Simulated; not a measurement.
# Ge2LuCo2, a composed functional: a self-consistent calculation at fixed positions

Program: an electronic-structure code (development build), plane waves with its own PAW datasets. The cell is a known structure type with other elements put in, at an estimated volume. It was generated, and needn't be a real material.

## Input

Lengths are in Å, energies in eV and positions fractional. Keys for the starting density, mixing and convergence are left out.

```yaml
crystal:
  lattice:
    - [0.0, 4.055926, 0.0]
    - [4.055926, 0.0, 0.0]
    - [2.027963, 2.027963, -5.22646]
  atoms:
    - { symbol: Ge, position: [0.386, 0.386, 0.228] }
    - { symbol: Ge, position: [0.614, 0.614, 0.772] }
    - { symbol: Lu, position: [0.0, 0.0, 0.0] }
    - { symbol: Co, position: [0.75, 0.25, 0.5] }
    - { symbol: Co, position: [0.25, 0.75, 0.5] }
kpoints:
  mp_grid: { grid: [5, 5, 4], shift: [0.5, 0.5, 0.5] }
magnetization:
  spin_polarized: false
scf:
  occupations: { method: fermi_dirac }
  lower_state_search: "off"
hamiltonian:
  pseudopotentials: { kind: paw }
  xc: { exchange: { b88: 0.17, slater: 0.83 }, correlation: lda }
basis:
  ecutwfc: 420
```

## Result

- Free energy: -33189.1356 eV per cell, -6637.8271 eV per atom (its zero depends on the PAW datasets)
- Energy extrapolated to zero smearing: -33189.0664 eV per cell
- Valence electrons: 87
- k-points at the start of the run: 30
- Spin: not polarised

Electrons near each atom are the smooth valence density's integral over a sphere (radii in Å: Ge 1.40, Lu 1.40, Co 1.39). The spheres may overlap, only waves up to 11 Å⁻¹ are summed, and the values aren't ionic charges.

| Atom | Electrons |
|---|---|
| Ge 1 | 13.25 |
| Ge 2 | 13.25 |
| Lu 3 | 22.76 |
| Co 4 | 16.61 |
| Co 5 | 16.61 |

Long-wave Fourier components of the smooth valence density, as its integral over the cell times exp(-iG·r), in electrons:

| h k l | d, Å | Re | Im |
|---|---|---|---|
| 0 0 1 | 5.226 | -5.72 | 0.00 |
| 0 1 0 | 3.781 | 2.85 | 0.00 |
| 0 1 1 | 3.781 | 2.85 | 0.00 |
| 1 0 0 | 3.781 | 2.85 | 0.00 |
| 1 0 1 | 3.781 | 2.85 | 0.00 |
| 1 1 1 | 2.868 | 10.9 | 0.00 |
| 1 -1 0 | 2.868 | 10.9 | 0.00 |
| 0 1 2 | 2.643 | 25.6 | 0.00 |
| 0 1 -1 | 2.643 | 25.6 | 0.00 |
| 1 0 2 | 2.643 | 25.6 | 0.00 |
| 1 0 -1 | 2.643 | 25.6 | 0.00 |
| 0 0 2 | 2.613 | 21.8 | 0.00 |
| 1 1 0 | 2.514 | 40.4 | 0.00 |
| 1 1 2 | 2.514 | 40.4 | 0.00 |

This state isn't known to be the ground state.
